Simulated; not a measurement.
# Ho2BaNiO5, PBE: a self-consistent calculation at fixed positions

Program: an electronic-structure code (development build), plane waves with its own PAW datasets. The cell is disordered. It was generated, and needn't be a real material.

## Input

Lengths are in Å, energies in eV and positions fractional. Keys for the starting density, mixing and convergence are left out.

```yaml
crystal:
  lattice:
    - [4.877108, -0.453922, -0.325278]
    - [0.346874, 4.974923, -0.728308]
    - [0.145814, 0.397204, 5.019355]
  atoms:
    - { symbol: Ho, position: [0.920749, 0.549755, 0.572059] }
    - { symbol: Ho, position: [0.403419, 0.561124, 0.200838] }
    - { symbol: Ba, position: [0.315211, 0.034033, 0.807648] }
    - { symbol: Ni, position: [0.840708, 0.109075, 0.100833] }
    - { symbol: O, position: [0.150829, 0.149903, 0.356968] }
    - { symbol: O, position: [0.572425, 0.210375, 0.441645] }
    - { symbol: O, position: [0.71274, 0.924599, 0.40223] }
    - { symbol: O, position: [0.833837, 0.62354, 0.025488] }
    - { symbol: O, position: [0.798979, 0.131905, 0.71588] }
kpoints:
  mp_grid: { grid: [4, 4, 4], shift: [0.5, 0.0, 0.0] }
magnetization:
  spin_polarized: false
scf:
  occupations: { method: fermi_dirac }
  lower_state_search: "off"
hamiltonian:
  pseudopotentials: { kind: paw }
  xc: pbe
basis:
  ecutwfc: 420
```

## Result

- Free energy: -37255.3775 eV per cell, -4139.4864 eV per atom (its zero depends on the PAW datasets)
- Energy extrapolated to zero smearing: -37254.7057 eV per cell
- Valence electrons: 100
- k-points at the start of the run: 32
- Spin: not polarised

Electrons near each atom are the smooth valence density's integral over a sphere (radii in Å: Ho 1.40, Ba 1.40, Ni 1.38, O 0.95). The spheres may overlap, only waves up to 11 Å⁻¹ are summed, and the values aren't ionic charges.

| Atom | Electrons |
|---|---|
| Ho 1 | 19.09 |
| Ho 2 | 19.07 |
| Ba 3 | 7.60 |
| Ni 4 | 17.95 |
| O 5 | 5.59 |
| O 6 | 5.59 |
| O 7 | 5.61 |
| O 8 | 5.53 |
| O 9 | 5.64 |

Long-wave Fourier components of the smooth valence density, as its integral over the cell times exp(-iG·r), in electrons:

| h k l | d, Å | Re | Im |
|---|---|---|---|
| 0 1 0 | 5.029 | -4.88 | -7.05 |
| 0 0 1 | 5.022 | -3.65 | -17.2 |
| 1 0 0 | 4.904 | 8.60 | 19.0 |
| 0 1 -1 | 3.675 | 9.61 | -4.45 |
| 1 0 -1 | 3.591 | -0.98 | -13.0 |
| 1 -1 0 | 3.540 | -2.74 | 12.1 |
| 1 1 0 | 3.483 | 7.01 | 5.69 |
| 0 1 1 | 3.443 | 7.97 | 1.91 |
| 1 0 1 | 3.431 | -8.27 | 11.5 |
| 1 1 -1 | 2.971 | 15.8 | 20.7 |
| 1 -1 1 | 2.911 | 31.9 | 0.27 |
| 1 -1 -1 | 2.876 | -12.9 | 32.1 |
| 1 1 1 | 2.764 | 28.5 | -19.4 |
| 0 2 0 | 2.514 | 20.1 | -38.4 |

This state isn't known to be the ground state.
